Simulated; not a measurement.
# Li2GeTeO6, r2SCAN: a self-consistent calculation at fixed positions

Program: an electronic-structure code (development build), plane waves with its own PAW datasets. The cell is disordered. It was generated, and needn't be a real material.

## Input

Lengths are in Å, energies in eV and positions fractional. Keys for the starting density, mixing and convergence are left out.

```yaml
crystal:
  lattice:
    - [4.020251, 0.99809, -0.324439]
    - [0.771953, 4.681588, 0.010438]
    - [0.929127, 0.636354, 5.872485]
  atoms:
    - { symbol: Li, position: [0.484027, 0.46614, 0.792443] }
    - { symbol: Li, position: [0.613535, 0.289974, 0.377351] }
    - { symbol: Ge, position: [0.056533, 0.010922, 0.915762] }
    - { symbol: Te, position: [0.279037, 0.894328, 0.42893] }
    - { symbol: O, position: [0.548939, 0.999455, 0.999256] }
    - { symbol: O, position: [0.846902, 0.703868, 0.539102] }
    - { symbol: O, position: [0.825189, 0.551272, 0.055709] }
    - { symbol: O, position: [0.128074, 0.314256, 0.628239] }
    - { symbol: O, position: [0.222746, 0.577571, 0.13023] }
    - { symbol: O, position: [0.809174, 0.832829, 0.241504] }
kpoints:
  mp_grid: { grid: [5, 4, 3], shift: [0.0, 0.0, 0.5] }
magnetization:
  spin_polarized: false
scf:
  occupations: { method: fermi_dirac, width: 0.067 }
  lower_state_search: "off"
hamiltonian:
  pseudopotentials: { kind: paw }
  xc: r2scan
basis:
  ecutwfc: 500
```

## Result

- Free energy: -15099.6513 eV per cell, -1509.9651 eV per atom (its zero depends on the PAW datasets)
- Energy extrapolated to zero smearing: -15099.6181 eV per cell
- Valence electrons: 72
- k-points at the start of the run: 31
- Spin: not polarised

Electrons near each atom are the smooth valence density's integral over a sphere (radii in Å: Li 1.40, Ge 1.40, Te 1.40, O 0.95). The spheres may overlap, only waves up to 11 Å⁻¹ are summed, and the values aren't ionic charges.

| Atom | Electrons |
|---|---|
| Li 1 | 2.88 |
| Li 2 | 2.88 |
| Ge 3 | 12.83 |
| Te 4 | 14.07 |
| O 5 | 5.55 |
| O 6 | 5.51 |
| O 7 | 5.40 |
| O 8 | 5.53 |
| O 9 | 5.48 |
| O 10 | 5.52 |

Long-wave Fourier components of the smooth valence density, as its integral over the cell times exp(-iG·r), in electrons:

| h k l | d, Å | Re | Im |
|---|---|---|---|
| 0 0 1 | 5.919 | 3.04 | -4.97 |
| 0 1 0 | 4.338 | 12.6 | 12.5 |
| 1 0 0 | 3.813 | 10.7 | -7.56 |
| 0 1 1 | 3.683 | 12.2 | -2.89 |
| 1 1 0 | 3.647 | -0.60 | -6.00 |
| 0 1 -1 | 3.340 | -8.25 | -4.18 |
| 1 1 1 | 3.311 | 8.47 | 7.02 |
| 1 0 1 | 3.284 | 5.97 | 10.7 |
| 1 0 -1 | 3.133 | 1.14 | 1.12 |
| 0 0 2 | 2.959 | 15.5 | 4.36 |
| 1 1 -1 | 2.933 | -1.06 | 2.71 |
| 0 1 2 | 2.570 | 7.57 | 23.0 |
| 1 1 2 | 2.467 | 6.88 | 8.24 |
| 1 -1 0 | 2.435 | 4.44 | -7.43 |

This state isn't known to be the ground state.
